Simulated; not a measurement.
# SeHg, PBEsol: a self-consistent calculation at fixed positions

Program: an electronic-structure code (development build), plane waves with its own PAW datasets. The cell is a known structure type with other elements put in, at an estimated volume, with no exact symmetry. It was generated, and needn't be a real material.

## Input

Lengths are in Å, energies in eV and positions fractional. Keys for the starting density, mixing and convergence are left out.

```yaml
crystal:
  lattice:
    - [0.00594823, 2.88883866, 2.91972263]
    - [2.92321868, -0.03075273, 2.9564246]
    - [2.97509713, 2.97741908, -0.08263118]
  atoms:
    - { symbol: Se, position: [0.237943, 0.280302, 0.224654] }
    - { symbol: Hg, position: [0.927278, 0.051519, 0.020908] }
kpoints:
  mp_grid: { grid: [5, 5, 5], shift: [0.0, 0.5, 0.0] }
magnetization:
  spin_polarized: false
scf:
  occupations: { method: fermi_dirac }
  lower_state_search: "off"
hamiltonian:
  pseudopotentials: { kind: paw }
  xc: pbesol
basis:
  ecutwfc: 420
```

## Result

- Free energy: -19092.2093 eV per cell, -9546.1047 eV per atom (its zero depends on the PAW datasets)
- Energy extrapolated to zero smearing: -19092.2090 eV per cell
- Valence electrons: 36
- k-points at the start of the run: 63
- Spin: not polarised

Electrons near each atom are the smooth valence density's integral over a sphere (radii in Å: Se 1.40, Hg 1.40). The spheres may overlap, only waves up to 11 Å⁻¹ are summed, and the values aren't ionic charges.

| Atom | Electrons |
|---|---|
| Se 1 | 15.26 |
| Hg 2 | 18.80 |

Long-wave Fourier components of the smooth valence density, as its integral over the cell times exp(-iG·r), in electrons:

| h k l | d, Å | Re | Im |
|---|---|---|---|
| 0 0 1 | 3.501 | 15.7 | -13.6 |
| 0 1 0 | 3.420 | 10.8 | -15.9 |
| 1 1 1 | 3.374 | 13.1 | 11.7 |
| 1 0 0 | 3.364 | 13.1 | -5.62 |
| 1 1 0 | 2.977 | 1.53 | 2.90 |
| 1 0 1 | 2.946 | 1.19 | 1.43 |
| 0 1 1 | 2.946 | 0.28 | -5.08 |
| 0 1 -1 | 2.137 | 16.2 | -4.46 |
| 1 0 -1 | 2.110 | 15.2 | 4.05 |
| 1 1 2 | 2.103 | 16.3 | 0.54 |
| 1 2 1 | 2.079 | 15.8 | -3.79 |
| 1 -1 0 | 2.063 | 13.5 | 7.89 |
| 2 1 1 | 2.054 | 15.2 | 4.57 |
| 1 1 -1 | 1.823 | 4.46 | -5.02 |

This state isn't known to be the ground state.
